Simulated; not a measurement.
# Ca2Cr2Sn2H2, LDA with spin-orbit coupling: a self-consistent calculation at fixed positions

Program: an electronic-structure code (development build), plane waves with its own PAW datasets. The cell is a known structure type with other elements put in, at an estimated volume. It was generated, and needn't be a real material.

## Input

Lengths are in Å, energies in eV and positions fractional. Keys for the starting density, mixing and convergence are left out.

```yaml
crystal:
  lattice:
    - [4.22364149, 0.0, 0.0]
    - [0.0, 4.22364149, 0.0]
    - [0.0, 0.0, 8.19139217]
  atoms:
    - { symbol: Ca, position: [0.25, 0.25, 0.1507] }
    - { symbol: Ca, position: [0.75, 0.75, 0.8493] }
    - { symbol: Cr, position: [0.75, 0.25, 0.5], spin: 3, spin_axis: [1.0, 0.0, 0.0] }
    - { symbol: Cr, position: [0.25, 0.75, 0.5], spin: 3, spin_axis: [1.0, 0.0, 0.0] }
    - { symbol: Sn, position: [0.25, 0.25, 0.6605] }
    - { symbol: Sn, position: [0.75, 0.75, 0.3395] }
    - { symbol: H, position: [0.75, 0.25, 0.0] }
    - { symbol: H, position: [0.25, 0.75, 0.0] }
kpoints:
  mp_grid: { grid: [4, 4, 3], shift: [0.5, 0.5, 0.0] }
magnetization:
  noncollinear: true
  spin_orbit: true
scf:
  occupations: { method: fermi_dirac }
hamiltonian:
  pseudopotentials: { kind: paw_fr }
  xc: lda
basis:
  ecutwfc: 420
```

## Result

- Free energy: -21986.2397 eV per cell, -2748.2800 eV per atom (its zero depends on the PAW datasets)
- Energy extrapolated to zero smearing: -21986.1512 eV per cell
- Valence electrons: 78
- k-points at the start of the run: 8
- Spin: spinor wavefunctions
- Total spin moment of the cell: about (4.1, 0.0, 0.0) μB

Electrons near each atom are the smooth valence density's integral over a sphere (radii in Å: Ca 1.40, Cr 1.40, Sn 1.40, H 0.66). The spheres may overlap, only waves up to 11 Å⁻¹ are summed, and the values aren't ionic charges. The spin moments are the program's own, under a smooth weight round each atom that overlaps its neighbours', so an atom can show some of a neighbour's spin and they needn't add up to the total.

| Atom | Electrons | Spin moment (x, y, z), μB |
|---|---|---|
| Ca 1 | 8.40 | -0.01, 0.00, 0.00 |
| Ca 2 | 8.40 | -0.01, 0.00, 0.00 |
| Cr 3 | 13.57 | 1.89, 0.00, 0.00 |
| Cr 4 | 13.57 | 1.89, 0.00, 0.00 |
| Sn 5 | 12.72 | 0.00, 0.00, 0.00 |
| Sn 6 | 12.72 | 0.00, 0.00, 0.00 |
| H 7 | 0.60 | -0.01, 0.00, 0.00 |
| H 8 | 0.60 | -0.01, 0.00, 0.00 |

Long-wave Fourier components of the smooth valence density, as its integral over the cell times exp(-iG·r), in electrons:

| h k l | d, Å | Re | Im |
|---|---|---|---|
| 0 0 1 | 8.191 | -27.6 | 0.00 |
| 0 0 2 | 4.096 | 10.8 | 0.00 |
| 0 1 1 | 3.754 | 5.69 | 0.00 |
| 0 1 -1 | 3.754 | -5.69 | 0.00 |
| 1 0 1 | 3.754 | 5.69 | 0.00 |
| 1 0 -1 | 3.754 | -5.69 | 0.00 |
| 1 1 0 | 2.987 | -7.19 | 0.00 |
| 1 -1 0 | 2.987 | 7.19 | 0.00 |
| 0 1 2 | 2.940 | -25.0 | 0.00 |
| 0 1 -2 | 2.940 | 25.0 | 0.00 |
| 1 0 2 | 2.940 | -25.0 | 0.00 |
| 1 0 -2 | 2.940 | 25.0 | 0.00 |
| 1 1 1 | 2.806 | -14.4 | 0.00 |
| 1 1 -1 | 2.806 | -14.4 | 0.00 |

This state isn't known to be the ground state.
